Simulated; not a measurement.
# K16F15, r2SCAN: a self-consistent calculation at fixed positions

Program: an electronic-structure code (development build), plane waves with its own PAW datasets. The cell is a crystal's, with a point defect. It was generated, and needn't be a real material.

## Input

Lengths are in Å, energies in eV and positions fractional. Keys for the starting density, mixing and convergence are left out.

```yaml
crystal:
  lattice:
    - [-5.38519364, 5.38519364, 5.38519364]
    - [5.38519364, -5.38519364, 5.38519364]
    - [5.38519364, 5.38519364, -5.38519364]
  atoms:
    - { symbol: K, position: [0.0, 0.0, 0.0], spin: 0.1667 }
    - { symbol: K, position: [0.0, 0.25, 0.75], spin: 0.1667 }
    - { symbol: K, position: [0.0, 0.5, 0.5] }
    - { symbol: K, position: [0.0, 0.75, 0.25] }
    - { symbol: K, position: [0.25, 0.0, 0.75], spin: 0.1667 }
    - { symbol: K, position: [0.25, 0.25, 0.5] }
    - { symbol: K, position: [0.25, 0.5, 0.25], spin: 0.1667 }
    - { symbol: K, position: [0.25, 0.75, 0.0] }
    - { symbol: K, position: [0.5, 0.0, 0.5] }
    - { symbol: K, position: [0.5, 0.25, 0.25], spin: 0.1667 }
    - { symbol: K, position: [0.5, 0.5, 0.0], spin: 0.1667 }
    - { symbol: K, position: [0.5, 0.75, 0.75] }
    - { symbol: K, position: [0.75, 0.0, 0.25] }
    - { symbol: K, position: [0.75, 0.25, 0.0] }
    - { symbol: K, position: [0.75, 0.5, 0.75] }
    - { symbol: K, position: [0.75, 0.75, 0.5] }
    - { symbol: F, position: [0.5, 0.5, 0.5] }
    - { symbol: F, position: [0.5, 0.75, 0.25] }
    - { symbol: F, position: [0.5, 0.0, 0.0] }
    - { symbol: F, position: [0.5, 0.25, 0.75] }
    - { symbol: F, position: [0.75, 0.5, 0.25] }
    - { symbol: F, position: [0.75, 0.75, 0.0] }
    - { symbol: F, position: [0.75, 0.0, 0.75] }
    - { symbol: F, position: [0.75, 0.25, 0.5] }
    - { symbol: F, position: [0.0, 0.5, 0.0] }
    - { symbol: F, position: [0.0, 0.75, 0.75] }
    - { symbol: F, position: [0.0, 0.0, 0.5] }
    - { symbol: F, position: [0.0, 0.25, 0.25] }
    - { symbol: F, position: [0.25, 0.5, 0.75] }
    - { symbol: F, position: [0.25, 0.75, 0.5] }
    - { symbol: F, position: [0.25, 0.0, 0.25] }
kpoints:
  mp_grid: { grid: [3, 3, 3], shift: [0.5, 0.5, 0.5] }
magnetization:
  spin_polarized: true
scf:
  occupations: { method: fermi_dirac, width: 0.0662 }
hamiltonian:
  pseudopotentials: { kind: paw }
  xc: r2scan
basis:
  ecutwfc: 500
```

## Result

- Free energy: -36869.5093 eV per cell, -1189.3390 eV per atom (its zero depends on the PAW datasets)
- Energy extrapolated to zero smearing: -36869.5092 eV per cell
- Valence electrons: 249
- k-points at the start of the run: 4
- Spin: collinear

Electrons near each atom are the smooth valence density's integral over a sphere (radii in Å: K 1.40, F 0.96). The spheres may overlap, only waves up to 11 Å⁻¹ are summed, and the values aren't ionic charges. The spin moments are the program's own, from other spheres that don't overlap.

| Atom | Electrons | Spin moment, μB |
|---|---|---|
| K 1 | 7.86 | 0.02 |
| K 2 | 7.86 | 0.02 |
| K 3 | 7.86 | 0.00 |
| K 4 | 7.86 | 0.00 |
| K 5 | 7.86 | 0.02 |
| K 6 | 7.86 | 0.00 |
| K 7 | 7.86 | 0.02 |
| K 8 | 7.86 | 0.00 |
| K 9 | 7.86 | 0.00 |
| K 10 | 7.86 | 0.02 |
| K 11 | 7.86 | 0.02 |
| K 12 | 7.86 | 0.00 |
| K 13 | 7.86 | 0.00 |
| K 14 | 7.86 | 0.00 |
| K 15 | 7.86 | 0.00 |
| K 16 | 7.86 | 0.00 |
| F 17 | 6.71 | 0.00 |
| F 18 | 6.71 | 0.00 |
| F 19 | 6.71 | 0.00 |
| F 20 | 6.71 | 0.00 |
| F 21 | 6.71 | 0.00 |
| F 22 | 6.71 | 0.00 |
| F 23 | 6.71 | 0.00 |
| F 24 | 6.71 | 0.00 |
| F 25 | 6.71 | 0.00 |
| F 26 | 6.71 | 0.00 |
| F 27 | 6.71 | 0.00 |
| F 28 | 6.71 | 0.00 |
| F 29 | 6.71 | 0.00 |
| F 30 | 6.71 | 0.00 |
| F 31 | 6.71 | 0.00 |

Long-wave Fourier components of the smooth valence density, as its integral over the cell times exp(-iG·r), in electrons:

| h k l | d, Å | Re | Im |
|---|---|---|---|
| 0 0 1 | 7.616 | -6.79 | 0.00 |
| 0 1 0 | 7.616 | 0.00 | 6.79 |
| 0 1 -1 | 7.616 | 0.00 | 6.79 |
| 1 0 0 | 7.616 | 0.00 | 6.79 |
| 1 0 -1 | 7.616 | 0.00 | 6.79 |
| 1 -1 0 | 7.616 | -6.79 | 0.00 |
| 1 1 -1 | 5.385 | 6.57 | 0.00 |
| 1 -1 1 | 5.385 | -6.57 | 0.00 |
| 1 -1 -1 | 5.385 | -6.57 | 0.00 |
| 0 1 1 | 4.397 | 0.00 | 6.31 |
| 0 1 -2 | 4.397 | 0.00 | 6.31 |
| 0 2 -1 | 4.397 | 6.31 | 0.00 |
| 1 0 1 | 4.397 | 0.00 | 6.31 |
| 1 1 0 | 4.397 | 6.31 | 0.00 |

This state isn't known to be the ground state.
